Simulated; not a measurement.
# Y2O2Cl2, r2SCAN: a self-consistent calculation at fixed positions

Program: an electronic-structure code (development build), plane waves with its own PAW datasets. The cell is strained, with displaced atoms. It was generated, and needn't be a real material.

## Input

Lengths are in Å, energies in eV and positions fractional. Keys for the starting density, mixing and convergence are left out.

```yaml
crystal:
  lattice:
    - [3.910976, 0.002745, -0.048254]
    - [0.002745, 3.974638, 0.031024]
    - [-0.081561, 0.052437, 6.688883]
  atoms:
    - { symbol: "Y", position: [0.976285, 0.479068, 0.171305] }
    - { symbol: "Y", position: [0.562963, 0.002886, 0.816067] }
    - { symbol: O, position: [0.00943, 0.969621, 0.999061] }
    - { symbol: O, position: [0.493752, 0.510893, 0.015365] }
    - { symbol: Cl, position: [0.017016, 0.519353, 0.647615] }
    - { symbol: Cl, position: [0.479324, 0.998953, 0.343908] }
kpoints:
  mp_grid: { grid: [5, 5, 3], shift: [0.5, 0.0, 0.5] }
magnetization:
  spin_polarized: false
scf:
  occupations: { method: fermi_dirac }
  lower_state_search: "off"
hamiltonian:
  pseudopotentials: { kind: paw }
  xc: r2scan
basis:
  ecutwfc: 500
```

## Result

- Free energy: -11038.2008 eV per cell, -1839.7001 eV per atom (its zero depends on the PAW datasets)
- Energy extrapolated to zero smearing: -11038.2008 eV per cell
- Valence electrons: 48
- k-points at the start of the run: 38
- Spin: not polarised

Electrons near each atom are the smooth valence density's integral over a sphere (radii in Å: Y 1.40, O 0.95, Cl 1.28). The spheres may overlap, only waves up to 11 Å⁻¹ are summed, and the values aren't ionic charges.

| Atom | Electrons |
|---|---|
| Y 1 | 8.93 |
| Y 2 | 8.84 |
| O 3 | 5.77 |
| O 4 | 5.76 |
| Cl 5 | 6.29 |
| Cl 6 | 6.29 |

Long-wave Fourier components of the smooth valence density, as the integral over the cell of the density times exp(-iG·r), in electrons:

| h k l | d, Å | Re | Im |
|---|---|---|---|
| 0 0 1 | 6.687 | 12.5 | -0.44 |
| 0 1 0 | 3.974 | 0.01 | 0.95 |
| 1 0 0 | 3.910 | 0.44 | 1.96 |
| 0 1 1 | 3.440 | -1.30 | 4.95 |
| 1 0 -1 | 3.412 | 1.87 | 4.39 |
| 0 1 -1 | 3.393 | 0.64 | -3.82 |
| 0 0 2 | 3.343 | 0.00 | -1.58 |
| 1 0 1 | 3.340 | -0.98 | -1.47 |
| 1 1 0 | 2.790 | -6.53 | 1.34 |
| 1 -1 0 | 2.785 | -6.94 | 0.64 |
| 1 -1 -1 | 2.597 | 9.35 | 0.43 |
| 1 1 -1 | 2.580 | 11.2 | 0.62 |
| 0 1 2 | 2.578 | -0.88 | 14.2 |
| 1 0 -2 | 2.572 | 1.32 | 9.24 |

This state isn't known to be the ground state.
